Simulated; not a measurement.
# Cu4Bi4S8, a composed functional: a self-consistent calculation at fixed positions

Program: an electronic-structure code (development build), plane waves with its own PAW datasets. The cell is strained, with displaced atoms. It was generated, and needn't be a real material.

## Input

Lengths are in Å, energies in eV and positions fractional. Keys for the starting density, mixing and convergence are left out.

```yaml
crystal:
  lattice:
    - [6.320466, -0.024084, 0.053609]
    - [-0.015369, 4.024842, -0.0078]
    - [0.126784, -0.028906, 15.030406]
  atoms:
    - { symbol: Cu, position: [0.741506, 0.759133, 0.174198] }
    - { symbol: Cu, position: [0.744069, 0.24989, 0.67455] }
    - { symbol: Cu, position: [0.238133, 0.746099, 0.326912] }
    - { symbol: Cu, position: [0.263506, 0.25697, 0.829643] }
    - { symbol: Bi, position: [0.234455, 0.241099, 0.063545] }
    - { symbol: Bi, position: [0.258706, 0.761372, 0.561305] }
    - { symbol: Bi, position: [0.723896, 0.266511, 0.438057] }
    - { symbol: Bi, position: [0.763699, 0.754316, 0.936927] }
    - { symbol: S, position: [0.642846, 0.244591, 0.101751] }
    - { symbol: S, position: [0.847445, 0.758249, 0.605845] }
    - { symbol: S, position: [0.148239, 0.246653, 0.396178] }
    - { symbol: S, position: [0.355201, 0.733133, 0.897103] }
    - { symbol: S, position: [0.136468, 0.753644, 0.183447] }
    - { symbol: S, position: [0.371171, 0.252605, 0.68347] }
    - { symbol: S, position: [0.624279, 0.738251, 0.316889] }
    - { symbol: S, position: [0.868156, 0.240809, 0.817995] }
kpoints:
  mp_grid: { grid: [3, 5, 2], shift: [0.0, 0.5, 0.0] }
magnetization:
  spin_polarized: false
scf:
  occupations: { method: fermi_dirac }
  lower_state_search: "off"
hamiltonian:
  pseudopotentials: { kind: paw }
  xc: { exchange: pbe, correlation: pbe }
basis:
  ecutwfc: 420
```

## Result

- Free energy: -83307.3241 eV per cell, -5206.7078 eV per atom (its zero depends on the PAW datasets)
- Energy extrapolated to zero smearing: -83307.3019 eV per cell
- Valence electrons: 184
- k-points at the start of the run: 16
- Spin: not polarised

Electrons near each atom are the smooth valence density's integral over a sphere (radii in Å: Cu 1.40, Bi 1.40, S 1.32). The spheres may overlap, only waves up to 11 Å⁻¹ are summed, and the values aren't ionic charges.

| Atom | Electrons |
|---|---|
| Cu 1 | 18.52 |
| Cu 2 | 18.59 |
| Cu 3 | 18.60 |
| Cu 4 | 18.56 |
| Bi 5 | 12.63 |
| Bi 6 | 12.60 |
| Bi 7 | 12.59 |
| Bi 8 | 12.63 |
| S 9 | 5.28 |
| S 10 | 5.28 |
| S 11 | 5.27 |
| S 12 | 5.30 |
| S 13 | 5.28 |
| S 14 | 5.27 |
| S 15 | 5.28 |
| S 16 | 5.27 |

Long-wave Fourier components of the smooth valence density, as the integral over the cell of the density times exp(-iG·r), in electrons:

| h k l | d, Å | Re | Im |
|---|---|---|---|
| 0 0 1 | 15.029 | 0.35 | -0.15 |
| 0 0 2 | 7.514 | -12.3 | 0.76 |
| 1 0 0 | 6.320 | -2.90 | -0.22 |
| 1 0 1 | 5.861 | -1.86 | -1.68 |
| 1 0 -1 | 5.791 | 0.07 | 1.56 |
| 0 0 3 | 5.010 | -0.40 | 0.67 |
| 1 0 2 | 4.877 | 28.7 | -0.66 |
| 1 0 -2 | 4.797 | -27.5 | -1.20 |
| 0 1 0 | 4.025 | 0.31 | 0.00 |
| 1 0 3 | 3.958 | -1.48 | 1.55 |
| 1 0 -3 | 3.894 | -2.54 | -0.58 |
| 0 1 -1 | 3.891 | -45.1 | -0.05 |
| 0 1 1 | 3.884 | 47.4 | -1.00 |
| 0 0 4 | 3.757 | -36.3 | 0.87 |

This state isn't known to be the ground state.
